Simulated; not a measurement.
# Ba2Sc2O4, PBE: a self-consistent calculation at fixed positions

Program: an electronic-structure code (development build), plane waves with its own PAW datasets. The cell is a known structure type with other elements put in, at an estimated volume. It was generated, and needn't be a real material.

## Input

Lengths are in Å, energies in eV and positions fractional. Keys for the starting density, mixing and convergence are left out.

```yaml
crystal:
  lattice:
    - [1.800328, 3.118258, 0.0]
    - [-1.800328, 3.118258, 0.0]
    - [0.0, 0.0, 13.794861]
  atoms:
    - { symbol: Ba, position: [0.3333, 0.3334, 0.25] }
    - { symbol: Ba, position: [0.6666, 0.6667, 0.75] }
    - { symbol: Sc, position: [0.0, 0.0, 0.0] }
    - { symbol: Sc, position: [0.0, 0.0, 0.5] }
    - { symbol: O, position: [0.3333, 0.3334, 0.0818] }
    - { symbol: O, position: [0.6666, 0.6667, 0.5818] }
    - { symbol: O, position: [0.3333, 0.3334, 0.4182] }
    - { symbol: O, position: [0.6667, 0.6667, 0.9182] }
kpoints:
  mp_grid: { grid: [6, 6, 2], shift: [0.0, 0.0, 0.5] }
magnetization:
  spin_polarized: false
scf:
  occupations: { method: methfessel_paxton, width: 0.0136 }
  lower_state_search: "off"
hamiltonian:
  pseudopotentials: { kind: paw }
  xc: pbe
basis:
  ecutwfc: 420
```

## Result

- Free energy: -18448.9597 eV per cell, -2306.1200 eV per atom (its zero depends on the PAW datasets)
- Energy extrapolated to zero smearing: -18448.9594 eV per cell
- Valence electrons: 66
- k-points at the start of the run: 36
- Spin: not polarised

Electrons near each atom are the smooth valence density's integral over a sphere (radii in Å: Ba 1.40, Sc 1.40, O 0.95). The spheres may overlap, only waves up to 11 Å⁻¹ are summed, and the values aren't ionic charges.

| Atom | Electrons |
|---|---|
| Ba 1 | 7.60 |
| Ba 2 | 7.60 |
| Sc 3 | 9.31 |
| Sc 4 | 9.31 |
| O 5 | 5.62 |
| O 6 | 5.62 |
| O 7 | 5.62 |
| O 8 | 5.62 |

Long-wave Fourier components of the smooth valence density, as its integral over the cell times exp(-iG·r), in electrons:

| h k l | d, Å | Re | Im |
|---|---|---|---|
| 0 0 2 | 6.897 | 15.2 | 0.00 |
| 0 0 4 | 3.449 | 13.5 | 0.00 |
| 0 1 0 | 3.118 | -0.22 | 0.00 |
| 1 0 0 | 3.118 | -0.21 | 0.00 |
| 1 1 0 | 3.118 | -0.21 | 0.00 |
| 1 0 1 | 3.042 | -14.0 | 0.00 |
| 1 0 -1 | 3.042 | 14.0 | 0.00 |
| 0 1 1 | 3.042 | -14.0 | 0.00 |
| 0 1 -1 | 3.042 | 14.0 | 0.00 |
| 1 1 1 | 3.042 | 14.0 | 0.00 |
| 1 1 -1 | 3.042 | -14.0 | 0.00 |
| 1 0 2 | 2.841 | 10.5 | 0.00 |
| 1 0 -2 | 2.841 | 10.5 | 0.00 |
| 0 1 2 | 2.841 | 10.5 | 0.00 |

This state isn't known to be the ground state.
